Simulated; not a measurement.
# CdTiO3, PBE: a self-consistent calculation at fixed positions

Program: an electronic-structure code (development build), plane waves with its own PAW datasets. The cell is a known structure type with other elements put in, at an estimated volume. It was generated, and needn't be a real material.

## Input

Lengths are in Å, energies in eV and positions fractional. Keys for the starting density, mixing and convergence are left out.

```yaml
crystal:
  lattice:
    - [3.7922828, 0.0, 0.0]
    - [0.0, 3.7922828, 0.0]
    - [0.0, 0.0, 3.7922828]
  atoms:
    - { symbol: Cd, position: [0.0, 0.0, 0.0] }
    - { symbol: Ti, position: [0.5, 0.5, 0.5] }
    - { symbol: O, position: [0.5, 0.5, 0.0] }
    - { symbol: O, position: [0.5, 0.0, 0.5] }
    - { symbol: O, position: [0.0, 0.5, 0.5] }
kpoints:
  mp_grid: { grid: [5, 5, 5], shift: [0.5, 0.5, 0.5] }
magnetization:
  spin_polarized: false
scf:
  occupations: { method: methfessel_paxton, width: 0.2025 }
  lower_state_search: "off"
hamiltonian:
  pseudopotentials: { kind: paw }
  xc: pbe
basis:
  ecutwfc: 420
```

## Result

- Free energy: -12459.1906 eV per cell, -2491.8381 eV per atom (its zero depends on the PAW datasets)
- Energy extrapolated to zero smearing: -12459.1907 eV per cell
- Valence electrons: 50
- k-points at the start of the run: 10
- Spin: not polarised

Electrons near each atom are the smooth valence density's integral over a sphere (radii in Å: Cd 1.40, Ti 1.40, O 0.95). The spheres may overlap, only waves up to 11 Å⁻¹ are summed, and the values aren't ionic charges.

| Atom | Electrons |
|---|---|
| Cd 1 | 18.37 |
| Ti 2 | 12.62 |
| O 3 | 5.75 |
| O 4 | 5.75 |
| O 5 | 5.75 |

Long-wave Fourier components of the smooth valence density, as the integral over the cell of the density times exp(-iG·r), in electrons:

| h k l | d, Å | Re | Im |
|---|---|---|---|
| 0 0 1 | 3.792 | 1.76 | 0.00 |
| 0 1 0 | 3.792 | 1.76 | 0.00 |
| 1 0 0 | 3.792 | 1.76 | 0.00 |
| 0 1 1 | 2.682 | 14.8 | 0.00 |
| 0 1 -1 | 2.682 | 14.8 | 0.00 |
| 1 0 1 | 2.682 | 14.8 | 0.00 |
| 1 0 -1 | 2.682 | 14.8 | 0.00 |
| 1 1 0 | 2.682 | 14.8 | 0.00 |
| 1 -1 0 | 2.682 | 14.8 | 0.00 |
| 1 1 1 | 2.189 | 15.3 | 0.00 |
| 1 1 -1 | 2.189 | 15.3 | 0.00 |
| 1 -1 1 | 2.189 | 15.3 | 0.00 |
| 1 -1 -1 | 2.189 | 15.3 | 0.00 |
| 0 0 2 | 1.896 | 21.6 | 0.00 |

This state isn't known to be the ground state.
